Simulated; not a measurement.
# NaH, a composed functional: a self-consistent calculation at fixed positions

Program: an electronic-structure code (development build), plane waves with its own PAW datasets. The system is an isolated atom, molecule or cluster in a periodic box.

## Input

Lengths are in Å, energies in eV and positions fractional. Keys for the starting density, mixing and convergence are left out.

```yaml
crystal:
  lattice:
    - [8.906478, 0.0, 0.0]
    - [0.0, 10.550689, 0.0]
    - [0.0, 0.0, 8.92717]
  atoms:
    - { symbol: Na, position: [0.508085549, 0.584708126, 0.525962509], spin: 1.0 }
    - { symbol: H, position: [0.491914451, 0.415291874, 0.474037491], spin: 1.0 }
kpoints:
  mp_grid: { grid: [1, 1, 1], shift: [0, 0, 0] }
magnetization:
  spin_polarized: true
scf:
  occupations: { method: gaussian, width: 0.0113 }
hamiltonian:
  pseudopotentials: { kind: paw }
  xc: { preset: r2scan0, exx: 0.301 }
basis:
  ecutwfc: 500
```

## Result

- Free energy: -1502.7287 eV per cell, -751.3643 eV per atom (its zero depends on the PAW datasets)
- Valence electrons: 10
- k-points at the start of the run: 1
- Spin: collinear, with every site's spin moment under 0.01 μB

Electrons near each atom are the smooth valence density's integral over a sphere (radii in Å: Na 1.40, H 0.66). The spheres may overlap, only waves up to 11 Å⁻¹ are summed, and the values aren't ionic charges.

| Atom | Electrons |
|---|---|
| Na 1 | 8.25 |
| H 2 | 0.59 |

Long-wave Fourier components of the smooth valence density, as its integral over the cell times exp(-iG·r), in electrons:

| h k l | d, Å | Re | Im |
|---|---|---|---|
| 0 1 0 | 10.551 | -8.42 | 3.29 |
| 0 0 1 | 8.927 | -9.45 | 1.05 |
| 1 0 0 | 8.906 | -9.56 | 0.33 |
| 0 1 1 | 6.815 | 7.24 | -4.12 |
| 0 1 -1 | 6.815 | 8.71 | -2.33 |
| 1 1 0 | 6.806 | 7.84 | -3.55 |
| 1 -1 0 | 6.806 | 8.29 | 2.99 |
| 1 0 1 | 6.305 | 9.00 | -1.37 |
| 1 0 -1 | 6.305 | 9.15 | 0.72 |
| 1 1 1 | 5.412 | -6.67 | 4.33 |
| 1 1 -1 | 5.412 | -8.22 | 2.61 |
| 1 -1 1 | 5.412 | -8.54 | -2.01 |
| 1 -1 -1 | 5.412 | -7.23 | -3.84 |
| 0 2 0 | 5.275 | 4.49 | -5.55 |

This state isn't known to be the ground state.
